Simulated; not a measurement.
# Pd2Ti, r2SCAN0: a self-consistent calculation at fixed positions

Program: an electronic-structure code (development build), plane waves with its own PAW datasets. The cell is a known structure type with other elements put in, then strained and with its atoms displaced. It was generated, and needn't be a real material.

## Input

Lengths are in Å, energies in eV and positions fractional. Keys for the starting density, mixing and convergence are left out.

```yaml
crystal:
  lattice:
    - [4.280467, 0.016594, -0.113894]
    - [-2.125862, 3.598449, 0.001292]
    - [-0.0672, -0.037918, 2.582041]
  atoms:
    - { symbol: Pd, position: [0.333886, 0.707969, 0.468724], spin: 1.0 }
    - { symbol: Pd, position: [0.693326, 0.370076, 0.540267], spin: -1.0 }
    - { symbol: Ti, position: [0.999423, 0.022126, 0.024992], spin: 1.0 }
kpoints:
  mp_grid: { grid: [5, 5, 7], shift: [0, 0, 0] }
magnetization:
  spin_polarized: true
scf:
  occupations: { method: fermi_dirac }
hamiltonian:
  pseudopotentials: { kind: paw }
  xc: r2scan0
basis:
  ecutwfc: 500
```

## Result

- Free energy: -16472.3199 eV per cell, -5490.7733 eV per atom (its zero depends on the PAW datasets)
- Energy extrapolated to zero smearing: -16472.3124 eV per cell
- Valence electrons: 48
- k-points at the start of the run: 88
- Spin: collinear
- Total spin moment of the cell: about 0.7 μB

Electrons near each atom are the smooth valence density's integral over a sphere (radii in Å: Pd 1.40, Ti 1.40). The spheres may overlap, only waves up to 11 Å⁻¹ are summed, and the values aren't ionic charges. The spin moments are the program's own, from other spheres that don't overlap.

| Atom | Electrons | Spin moment, μB |
|---|---|---|
| Pd 1 | 17.96 | 0.00 |
| Pd 2 | 17.96 | 0.00 |
| Ti 3 | 11.10 | 0.53 |

Long-wave Fourier components of the smooth valence density, as its integral over the cell times exp(-iG·r), in electrons:

| h k l | d, Å | Re | Im |
|---|---|---|---|
| 1 0 0 | 3.689 | -3.06 | 1.02 |
| 1 -1 0 | 3.667 | -7.10 | -1.29 |
| 0 1 0 | 3.606 | -4.38 | 2.01 |
| 0 0 1 | 2.579 | -13.7 | -0.42 |
| 1 0 -1 | 2.176 | 15.5 | 0.24 |
| 1 -1 -1 | 2.139 | 11.1 | 2.69 |
| 2 -1 0 | 2.138 | 21.1 | 1.94 |
| 0 1 -1 | 2.127 | 9.52 | -0.89 |
| 1 1 0 | 2.101 | 20.0 | -5.83 |
| 1 -2 0 | 2.089 | 19.2 | 7.56 |
| 1 -1 1 | 2.080 | 16.6 | 1.46 |
| 0 1 1 | 2.068 | 14.7 | -4.25 |
| 1 0 1 | 2.056 | 8.08 | -1.12 |
| 2 0 0 | 1.844 | -3.85 | 1.45 |

This state isn't known to be the ground state.
